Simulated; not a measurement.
# Pr2O2Br2, PBE: a self-consistent calculation at fixed positions

Program: an electronic-structure code (development build), plane waves with its own PAW datasets. The cell matches entry 2232654 of the Crystallography Open Database, at 1.021 times its volume per atom.

## Input

Lengths are in Å, energies in eV and positions fractional. Keys for the starting density, mixing and convergence are left out.

```yaml
crystal:
  lattice:
    - [4.0951, 0.0, 0.0]
    - [0.0, 4.0951, 0.0]
    - [0.0, 0.0, 7.518306]
  atoms:
    - { symbol: Pr, position: [0.25, 0.25, 0.15763] }
    - { symbol: Pr, position: [0.75, 0.75, 0.84237] }
    - { symbol: O, position: [0.75, 0.25, 0.0] }
    - { symbol: O, position: [0.25, 0.75, 0.0] }
    - { symbol: Br, position: [0.25, 0.25, 0.64087] }
    - { symbol: Br, position: [0.75, 0.75, 0.35913] }
kpoints:
  mp_grid: { grid: [5, 5, 3], shift: [0.0, 0.0, 0.0] }
magnetization:
  spin_polarized: false
scf:
  occupations: { method: fermi_dirac }
  lower_state_search: "off"
hamiltonian:
  pseudopotentials: { kind: paw }
  xc: pbe
basis:
  ecutwfc: 420
```

## Result

- Free energy: -20581.2716 eV per cell, -3430.2119 eV per atom (its zero depends on the PAW datasets)
- Energy extrapolated to zero smearing: -20580.7837 eV per cell
- Valence electrons: 52
- k-points at the start of the run: 12
- Spin: not polarised

Electrons near each atom are the smooth valence density's integral over a sphere (radii in Å: Pr 1.40, O 0.95, Br 1.40). The spheres may overlap, only waves up to 11 Å⁻¹ are summed, and the values aren't ionic charges.

| Atom | Electrons |
|---|---|
| Pr 1 | 10.43 |
| Pr 2 | 10.43 |
| O 3 | 5.69 |
| O 4 | 5.69 |
| Br 5 | 6.11 |
| Br 6 | 6.11 |

Long-wave Fourier components of the smooth valence density, as its integral over the cell times exp(-iG·r), in electrons:

| h k l | d, Å | Re | Im |
|---|---|---|---|
| 0 0 1 | 7.518 | 16.0 | 0.00 |
| 0 0 2 | 3.759 | 2.82 | 0.00 |
| 0 1 1 | 3.596 | -5.73 | 0.00 |
| 0 1 -1 | 3.596 | 5.73 | 0.00 |
| 1 0 1 | 3.596 | -5.73 | 0.00 |
| 1 0 -1 | 3.596 | 5.73 | 0.00 |
| 1 1 0 | 2.896 | -7.15 | 0.00 |
| 1 -1 0 | 2.896 | 7.15 | 0.00 |
| 0 1 2 | 2.769 | -14.0 | 0.00 |
| 0 1 -2 | 2.769 | 14.0 | 0.00 |
| 1 0 2 | 2.769 | -14.0 | 0.00 |
| 1 0 -2 | 2.769 | 14.0 | 0.00 |
| 1 1 1 | 2.702 | 6.06 | 0.00 |
| 1 1 -1 | 2.702 | 6.06 | 0.00 |

This state isn't known to be the ground state.
